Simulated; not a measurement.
# Cu2O4Ca4Br4, a composed functional +U: a self-consistent calculation at fixed positions

Program: an electronic-structure code (development build), plane waves with its own PAW datasets. The cell matches entry 2002175 of the Crystallography Open Database, at 0.996 times its volume per atom.

## Input

Lengths are in Å, energies in eV and positions fractional. Keys for the starting density, mixing and convergence are left out.

```yaml
crystal:
  lattice:
    - [-1.93502015, 1.93502015, 8.6209517]
    - [1.93502015, -1.93502015, 8.6209517]
    - [3.8700403, 3.8700403, -17.2419034]
  atoms:
    - { symbol: Cu, position: [0.0, 0.0, 0.0], spin: 1.0 }
    - { symbol: Cu, position: [0.0, 0.0, 0.5], spin: -1.0 }
    - { symbol: O, position: [0.5, 0.0, 0.25] }
    - { symbol: O, position: [0.5, 0.0, 0.75] }
    - { symbol: O, position: [0.0, 0.5, 0.25] }
    - { symbol: O, position: [0.0, 0.5, 0.75] }
    - { symbol: Ca, position: [0.4097, 0.4097, 0.0] }
    - { symbol: Ca, position: [0.4097, 0.4097, 0.5] }
    - { symbol: Ca, position: [0.5903, 0.5903, 0.0] }
    - { symbol: Ca, position: [0.5903, 0.5903, 0.5] }
    - { symbol: Br, position: [0.1707, 0.1707, 0.0] }
    - { symbol: Br, position: [0.1707, 0.1707, 0.5] }
    - { symbol: Br, position: [0.8293, 0.8293, 0.0] }
    - { symbol: Br, position: [0.8293, 0.8293, 0.5] }
kpoints:
  mp_grid: { grid: [5, 5, 4], shift: [0.5, 0.5, 0.5] }
magnetization:
  spin_polarized: true
scf:
  occupations: { method: fermi_dirac }
  lower_state_search: "off"
hamiltonian:
  pseudopotentials: { kind: paw }
  xc:
    exchange: { pbe: { weight: 1.0, kappa: 1.299, mu: 0.1494 } }
    correlation: { pbe: 1.0 }
  hubbard:
    projectors: all-electron-ortho-atomic
    sites: [{ species: Cu, l: d, u_eff: 4.4 }]
basis:
  ecutwfc: 420
```

## Result

- Free energy: -33645.0917 eV per cell, -2403.2208 eV per atom (its zero depends on the PAW datasets)
- Energy extrapolated to zero smearing: -33645.0899 eV per cell
- Valence electrons: 130
- k-points at the start of the run: 30
- Spin: collinear
- Total spin moment of the cell: about 0.0 μB

Electrons near each atom are the smooth valence density's integral over a sphere (radii in Å: Cu 1.40, O 0.95, Ca 1.40, Br 1.40). The spheres may overlap, only waves up to 11 Å⁻¹ are summed, and the values aren't ionic charges. The spin moments are the program's own, from other spheres that don't overlap.

| Atom | Electrons | Spin moment, μB |
|---|---|---|
| Cu 1 | 19.26 | 0.48 |
| Cu 2 | 19.26 | -0.48 |
| O 3 | 5.68 | 0.00 |
| O 4 | 5.68 | 0.00 |
| O 5 | 5.68 | 0.00 |
| O 6 | 5.68 | 0.00 |
| Ca 7 | 8.48 | 0.00 |
| Ca 8 | 8.48 | 0.00 |
| Ca 9 | 8.48 | 0.00 |
| Ca 10 | 8.48 | 0.00 |
| Br 11 | 6.11 | -0.01 |
| Br 12 | 6.11 | 0.01 |
| Br 13 | 6.11 | -0.01 |
| Br 14 | 6.11 | 0.01 |

Long-wave Fourier components of the smooth valence density, as its integral over the cell times exp(-iG·r), in electrons:

| h k l | d, Å | Re | Im |
|---|---|---|---|
| 1 1 -2 | 8.621 | 61.5 | 0.00 |
| 2 2 -4 | 4.311 | 28.2 | 0.00 |
| 0 1 0 | 3.776 | 17.0 | 0.00 |
| 0 1 -2 | 3.776 | 17.0 | 0.00 |
| 1 0 0 | 3.776 | 17.0 | 0.00 |
| 1 0 -2 | 3.776 | 17.0 | 0.00 |
| 1 2 -4 | 3.210 | 19.7 | 0.00 |
| 1 2 -2 | 3.210 | 19.7 | 0.00 |
| 2 1 -4 | 3.210 | 19.7 | 0.00 |
| 2 1 -2 | 3.210 | 19.7 | 0.00 |
| 3 3 -6 | 2.874 | 35.1 | 0.00 |
| 0 0 2 | 2.736 | 40.9 | 0.00 |
| 1 -1 0 | 2.736 | 40.9 | 0.00 |
| 0 2 -2 | 2.608 | 14.7 | 0.00 |

This state isn't known to be the ground state.
